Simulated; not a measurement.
# S8Si4Ba2, BLYP: a self-consistent calculation at fixed positions

Program: an electronic-structure code (development build), plane waves with its own PAW datasets. The cell is a known structure type with other elements put in, at an estimated volume. It was generated, and needn't be a real material.

## Input

Lengths are in Å, energies in eV and positions fractional. Keys for the starting density, mixing and convergence are left out.

```yaml
crystal:
  lattice:
    - [6.952374, 0.0, 0.0]
    - [3.476187, -8.210998, 0.0]
    - [2.256622, 0.0, -5.890684]
  atoms:
    - { symbol: S, position: [0.27856, 0.02848, 0.75774] }
    - { symbol: S, position: [0.30704, 0.97152, 0.25774] }
    - { symbol: Si, position: [0.8687, 0.7326, 0.6278] }
    - { symbol: Si, position: [0.6013, 0.2674, 0.1278] }
    - { symbol: Si, position: [0.4515, 0.0402, 0.9419] }
    - { symbol: Si, position: [0.4917, 0.9598, 0.4419] }
    - { symbol: S, position: [0.42618, 0.27344, 0.9512] }
    - { symbol: S, position: [0.69962, 0.72656, 0.4512] }
    - { symbol: Ba, position: [0.89504, 0.3074, 0.53438] }
    - { symbol: Ba, position: [0.20244, 0.6926, 0.03438] }
    - { symbol: S, position: [0.6853, 0.09604, 0.3305] }
    - { symbol: S, position: [0.78134, 0.90396, 0.8305] }
    - { symbol: S, position: [0.14694, 0.5682, 0.5744] }
    - { symbol: S, position: [0.71514, 0.4318, 0.0744] }
kpoints:
  mp_grid: { grid: [3, 3, 3], shift: [0.0, 0.0, 0.0] }
magnetization:
  spin_polarized: false
scf:
  occupations: { method: cold, width: 0.1391 }
  lower_state_search: "off"
hamiltonian:
  pseudopotentials: { kind: paw }
  xc: blyp
basis:
  ecutwfc: 420
```

## Result

- Free energy: -21749.4952 eV per cell, -1553.5354 eV per atom (its zero depends on the PAW datasets)
- Energy extrapolated to zero smearing: -21749.4970 eV per cell
- Valence electrons: 84
- k-points at the start of the run: 10
- Spin: not polarised

Electrons near each atom are the smooth valence density's integral over a sphere (radii in Å: S 1.32, Si 1.40, Ba 1.40). The spheres may overlap, only waves up to 11 Å⁻¹ are summed, and the values aren't ionic charges.

| Atom | Electrons |
|---|---|
| S 1 | 5.82 |
| S 2 | 5.82 |
| Si 3 | 5.11 |
| Si 4 | 5.11 |
| Si 5 | 4.85 |
| Si 6 | 4.85 |
| S 7 | 5.86 |
| S 8 | 5.86 |
| Ba 9 | 7.32 |
| Ba 10 | 7.32 |
| S 11 | 5.86 |
| S 12 | 5.86 |
| S 13 | 5.63 |
| S 14 | 5.63 |

Long-wave Fourier components of the smooth valence density, as its integral over the cell times exp(-iG·r), in electrons:

| h k l | d, Å | Re | Im |
|---|---|---|---|
| 0 1 0 | 8.211 | 7.80 | 0.00 |
| 1 0 0 | 6.038 | -5.62 | 3.66 |
| 1 1 0 | 6.038 | -5.62 | 3.66 |
| 1 0 1 | 5.161 | -6.90 | -1.69 |
| 1 1 1 | 5.161 | 6.90 | 1.69 |
| 0 1 1 | 4.786 | -2.30 | -2.52 |
| 0 1 -1 | 4.786 | 2.30 | -2.52 |
| 1 -1 0 | 4.185 | -14.0 | -7.86 |
| 1 2 0 | 4.185 | -14.0 | -7.86 |
| 0 2 0 | 4.106 | -0.73 | 0.00 |
| 1 -1 1 | 3.857 | 0.17 | -4.67 |
| 1 2 1 | 3.857 | -0.17 | 4.67 |
| 1 0 -1 | 3.652 | -10.0 | -11.9 |
| 1 1 -1 | 3.652 | 10.0 | 11.9 |

This state isn't known to be the ground state.
